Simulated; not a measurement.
# AsNbF6, PBE with spin-orbit coupling: a self-consistent calculation at fixed positions

Program: an electronic-structure code (development build), plane waves with its own PAW datasets. The cell is a known structure type with other elements put in, at an estimated volume. It was generated, and needn't be a real material.

## Input

Lengths are in Å, energies in eV and positions fractional. Keys for the starting density, mixing and convergence are left out.

```yaml
crystal:
  lattice:
    - [5.513757, 0.0, 0.0]
    - [-2.756878, 4.775057, 0.0]
    - [0.0, -3.183368, 4.914431]
  atoms:
    - { symbol: As, position: [0.5, 0.0, 0.5] }
    - { symbol: Nb, position: [0.0, 0.0, 0.0], spin: 1, spin_axis: [0.0, -0.54367, 0.8393] }
    - { symbol: F, position: [0.3427, 0.4819, 0.2427] }
    - { symbol: F, position: [0.7608, 0.1035, 0.2427] }
    - { symbol: F, position: [0.1392, 0.9, 0.2427] }
    - { symbol: F, position: [0.6573, 0.5181, 0.7573] }
    - { symbol: F, position: [0.2392, 0.8965, 0.7573] }
    - { symbol: F, position: [0.8608, 0.1, 0.7573] }
kpoints:
  mp_grid: { grid: [4, 5, 4], shift: [0.0, 0.5, 0.0] }
magnetization:
  noncollinear: true
  spin_orbit: true
scf:
  occupations: { method: cold, width: 0.0611 }
hamiltonian:
  pseudopotentials: { kind: paw_fr }
  xc: pbe
basis:
  ecutwfc: 420
```

## Result

- Free energy: -14261.1232 eV per cell, -1782.6404 eV per atom (its zero depends on the PAW datasets)
- Energy extrapolated to zero smearing: -14261.1231 eV per cell
- Valence electrons: 70
- k-points at the start of the run: 42
- Spin: spinor wavefunctions
- Total spin moment of the cell: about (-0.1, -2.0, 0.0) μB

Electrons near each atom are the smooth valence density's integral over a sphere (radii in Å: As 1.40, Nb 1.40, F 0.96). The spheres may overlap, only waves up to 11 Å⁻¹ are summed, and the values aren't ionic charges. The spin moments are the program's own, under a smooth weight round each atom that overlaps its neighbours', so an atom can show some of a neighbour's spin and they needn't add up to the total.

| Atom | Electrons | Spin moment (x, y, z), μB |
|---|---|---|
| As 1 | 13.58 | -0.01, -0.25, 0.00 |
| Nb 2 | 11.69 | -0.08, -1.01, 0.01 |
| F 3 | 6.71 | -0.01, -0.11, 0.00 |
| F 4 | 6.71 | -0.01, -0.11, 0.00 |
| F 5 | 6.71 | -0.01, -0.11, 0.00 |
| F 6 | 6.71 | -0.01, -0.11, 0.00 |
| F 7 | 6.71 | -0.01, -0.11, 0.00 |
| F 8 | 6.71 | -0.01, -0.11, 0.00 |

Long-wave Fourier components of the smooth valence density, as its integral over the cell times exp(-iG·r), in electrons:

| h k l | d, Å | Re | Im |
|---|---|---|---|
| 0 0 1 | 4.914 | -0.86 | 0.00 |
| 0 1 -1 | 4.543 | -0.71 | 0.00 |
| 1 0 0 | 4.543 | -0.72 | 0.00 |
| 1 -1 0 | 4.543 | -0.71 | 0.00 |
| 0 1 0 | 4.008 | 27.3 | 0.00 |
| 1 0 -1 | 4.008 | 27.3 | 0.00 |
| 1 -1 1 | 4.008 | 27.3 | 0.00 |
| 1 0 1 | 2.918 | 9.77 | 0.00 |
| 1 -1 -1 | 2.918 | 9.78 | 0.00 |
| 0 1 -2 | 2.918 | 9.79 | 0.00 |
| 1 1 -1 | 2.757 | 1.83 | 0.00 |
| 1 -2 1 | 2.757 | 1.83 | 0.00 |
| 2 -1 0 | 2.757 | 1.83 | 0.00 |
| 0 1 1 | 2.509 | -4.24 | 0.00 |

This state isn't known to be the ground state.
